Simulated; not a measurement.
# Bi4Cu4, PBE: a self-consistent calculation at fixed positions

Program: an electronic-structure code (development build), plane waves with its own PAW datasets. The cell is strained, with displaced atoms. It was generated, and needn't be a real material.

## Input

Lengths are in Å, energies in eV and positions fractional. Keys for the starting density, mixing and convergence are left out.

```yaml
crystal:
  lattice:
    - [5.268296, 0.042407, 0.011076]
    - [0.034577, 4.217944, -0.004315]
    - [0.016791, -0.008023, 8.077116]
  atoms:
    - { symbol: Bi, position: [0.2686, 0.50701, 0.171862] }
    - { symbol: Bi, position: [0.746189, 0.531552, 0.825026] }
    - { symbol: Cu, position: [0.244212, 0.983743, 0.41618] }
    - { symbol: Cu, position: [0.753289, 0.981862, 0.582237] }
    - { symbol: Bi, position: [0.264005, 0.0032, 0.780294] }
    - { symbol: Bi, position: [0.715217, 0.012177, 0.229767] }
    - { symbol: Cu, position: [0.004682, 0.518877, 0.512097] }
    - { symbol: Cu, position: [0.493921, 0.493171, 0.501691] }
kpoints:
  mp_grid: { grid: [4, 4, 3], shift: [0.5, 0.0, 0.5] }
magnetization:
  spin_polarized: false
scf:
  occupations: { method: fermi_dirac }
  lower_state_search: "off"
hamiltonian:
  pseudopotentials: { kind: paw }
  xc: pbe
basis:
  ecutwfc: 420
```

## Result

- Free energy: -76086.2116 eV per cell, -9510.7764 eV per atom (its zero depends on the PAW datasets)
- Energy extrapolated to zero smearing: -76086.1729 eV per cell
- Valence electrons: 136
- k-points at the start of the run: 24
- Spin: not polarised

Electrons near each atom are the smooth valence density's integral over a sphere (radii in Å: Bi 1.40, Cu 1.40). The spheres may overlap, only waves up to 11 Å⁻¹ are summed, and the values aren't ionic charges.

| Atom | Electrons |
|---|---|
| Bi 1 | 12.79 |
| Bi 2 | 12.79 |
| Cu 3 | 18.53 |
| Cu 4 | 18.55 |
| Bi 5 | 12.71 |
| Bi 6 | 12.73 |
| Cu 7 | 18.51 |
| Cu 8 | 18.53 |

Long-wave Fourier components of the smooth valence density, as the integral over the cell of the density times exp(-iG·r), in electrons:

| h k l | d, Å | Re | Im |
|---|---|---|---|
| 0 0 1 | 8.077 | -51.2 | 1.41 |
| 1 0 0 | 5.268 | -4.28 | -1.31 |
| 1 0 1 | 4.421 | -16.6 | 3.42 |
| 1 0 -1 | 4.404 | 12.6 | -3.03 |
| 0 1 0 | 4.218 | 0.08 | 6.32 |
| 0 0 2 | 4.038 | 17.7 | -1.65 |
| 0 1 -1 | 3.742 | 0.48 | -1.73 |
| 0 1 1 | 3.735 | -3.66 | -4.76 |
| 1 1 0 | 3.319 | -1.49 | 3.55 |
| 1 -1 0 | 3.267 | 0.54 | -1.68 |
| 1 0 2 | 3.212 | 20.6 | -2.11 |
| 1 0 -2 | 3.199 | -13.8 | -0.31 |
| 1 1 1 | 3.071 | 14.1 | -8.63 |
| 1 1 -1 | 3.069 | -16.2 | 0.90 |

This state isn't known to be the ground state.
